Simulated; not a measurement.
# Si2Pd2La, PBE: a self-consistent calculation at fixed positions

Program: an electronic-structure code (development build), plane waves with its own PAW datasets. The cell is a known structure type with other elements put in, then strained and with its atoms displaced. It was generated, and needn't be a real material.

## Input

Lengths are in Å, energies in eV and positions fractional. Keys for the starting density, mixing and convergence are left out.

```yaml
crystal:
  lattice:
    - [-0.119387, 4.486972, 0.008545]
    - [4.303477, -0.119387, 0.023186]
    - [2.065291, 2.173933, -4.981257]
  atoms:
    - { symbol: Si, position: [0.366353, 0.420257, 0.238602] }
    - { symbol: Si, position: [0.562183, 0.61039, 0.724657] }
    - { symbol: Pd, position: [0.739, 0.291823, 0.472074] }
    - { symbol: Pd, position: [0.273886, 0.781414, 0.476483] }
    - { symbol: La, position: [0.975025, 0.056742, 0.948525] }
kpoints:
  mp_grid: { grid: [5, 5, 4], shift: [0.0, 0.5, 0.5] }
magnetization:
  spin_polarized: false
scf:
  occupations: { method: fermi_dirac }
  lower_state_search: "off"
hamiltonian:
  pseudopotentials: { kind: paw }
  xc: pbe
basis:
  ecutwfc: 420
```

## Result

- Free energy: -21471.3325 eV per cell, -4294.2665 eV per atom (its zero depends on the PAW datasets)
- Energy extrapolated to zero smearing: -21471.2902 eV per cell
- Valence electrons: 55
- k-points at the start of the run: 50
- Spin: not polarised

Electrons near each atom are the smooth valence density's integral over a sphere (radii in Å: Si 1.40, Pd 1.40, La 1.40). The spheres may overlap, only waves up to 11 Å⁻¹ are summed, and the values aren't ionic charges.

| Atom | Electrons |
|---|---|
| Si 1 | 3.47 |
| Si 2 | 3.65 |
| Pd 3 | 17.47 |
| Pd 4 | 17.54 |
| La 5 | 8.18 |

Long-wave Fourier components of the smooth valence density, as the integral over the cell of the density times exp(-iG·r), in electrons:

| h k l | d, Å | Re | Im |
|---|---|---|---|
| 0 0 1 | 4.997 | -23.3 | -2.58 |
| 1 0 0 | 4.096 | -0.33 | 0.34 |
| 1 0 1 | 4.083 | 6.78 | 2.50 |
| 0 1 0 | 3.965 | 1.40 | -1.55 |
| 0 1 1 | 3.933 | 4.35 | -0.27 |
| 1 -1 0 | 3.190 | -17.6 | -1.59 |
| 1 1 1 | 3.021 | -17.4 | 3.56 |
| 1 -1 1 | 2.695 | 21.8 | 9.56 |
| 1 -1 -1 | 2.683 | 24.0 | 1.16 |
| 1 0 -1 | 2.679 | 5.97 | -0.84 |
| 1 0 2 | 2.668 | 0.52 | 2.04 |
| 0 1 -1 | 2.647 | 4.09 | -2.49 |
| 0 1 2 | 2.619 | 3.92 | 1.03 |
| 1 1 0 | 2.598 | 23.0 | -6.00 |

This state isn't known to be the ground state.
